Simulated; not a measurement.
# Cr6Rh2, PBE: a self-consistent calculation at fixed positions

Program: an electronic-structure code (development build), plane waves with its own PAW datasets. The cell is a known structure type with other elements put in, then strained and with its atoms displaced. It was generated, and needn't be a real material.

## Input

Lengths are in Å, energies in eV and positions fractional. Keys for the starting density, mixing and convergence are left out.

```yaml
crystal:
  lattice:
    - [5.168186, 0.045006, -0.009902]
    - [-2.545117, 4.414249, 0.014392]
    - [-0.031862, 0.035081, 16.531858]
  atoms:
    - { symbol: Cr, position: [0.996889, 0.993874, 0.247254] }
    - { symbol: Cr, position: [0.006921, 0.993143, 0.750001] }
    - { symbol: Cr, position: [0.367158, 0.686909, 0.14393] }
    - { symbol: Cr, position: [0.658236, 0.328186, 0.351489] }
    - { symbol: Cr, position: [0.675894, 0.332568, 0.848135] }
    - { symbol: Cr, position: [0.338136, 0.6687, 0.6458] }
    - { symbol: Rh, position: [0.994476, 0.985329, 0.998569] }
    - { symbol: Rh, position: [0.989992, 0.988813, 0.501426] }
kpoints:
  mp_grid: { grid: [4, 4, 1], shift: [0.0, 0.5, 0.5] }
magnetization:
  spin_polarized: false
scf:
  occupations: { method: fermi_dirac }
  lower_state_search: "off"
hamiltonian:
  pseudopotentials: { kind: paw }
  xc: pbe
basis:
  ecutwfc: 420
```

## Result

- Free energy: -33030.4951 eV per cell, -4128.8119 eV per atom (its zero depends on the PAW datasets)
- Energy extrapolated to zero smearing: -33029.4942 eV per cell
- Valence electrons: 118
- k-points at the start of the run: 8
- Spin: not polarised

Electrons near each atom are the smooth valence density's integral over a sphere (radii in Å: Cr 1.40, Rh 1.40). The spheres may overlap, only waves up to 11 Å⁻¹ are summed, and the values aren't ionic charges.

| Atom | Electrons |
|---|---|
| Cr 1 | 12.52 |
| Cr 2 | 12.52 |
| Cr 3 | 12.48 |
| Cr 4 | 12.48 |
| Cr 5 | 12.48 |
| Cr 6 | 12.47 |
| Rh 7 | 15.61 |
| Rh 8 | 15.61 |

Long-wave Fourier components of the smooth valence density, as its integral over the cell times exp(-iG·r), in electrons:

| h k l | d, Å | Re | Im |
|---|---|---|---|
| 0 0 1 | 16.532 | 0.13 | 0.57 |
| 0 0 2 | 8.266 | -9.02 | -0.95 |
| 0 0 3 | 5.511 | -0.70 | -0.34 |
| 1 0 0 | 4.500 | 25.2 | 2.69 |
| 0 1 0 | 4.436 | 28.8 | 3.67 |
| 1 -1 0 | 4.432 | 27.7 | -1.27 |
| 1 0 -1 | 4.343 | -1.25 | -1.78 |
| 1 0 1 | 4.340 | 1.00 | 2.79 |
| 0 1 1 | 4.289 | 1.07 | 0.00 |
| 1 -1 -1 | 4.287 | -0.53 | 1.17 |
| 0 1 -1 | 4.280 | 0.45 | 1.99 |
| 1 -1 1 | 4.275 | 0.88 | -1.00 |
| 0 0 4 | 4.133 | 11.5 | -1.74 |
| 1 0 -2 | 3.954 | 44.7 | -2.03 |

This state isn't known to be the ground state.
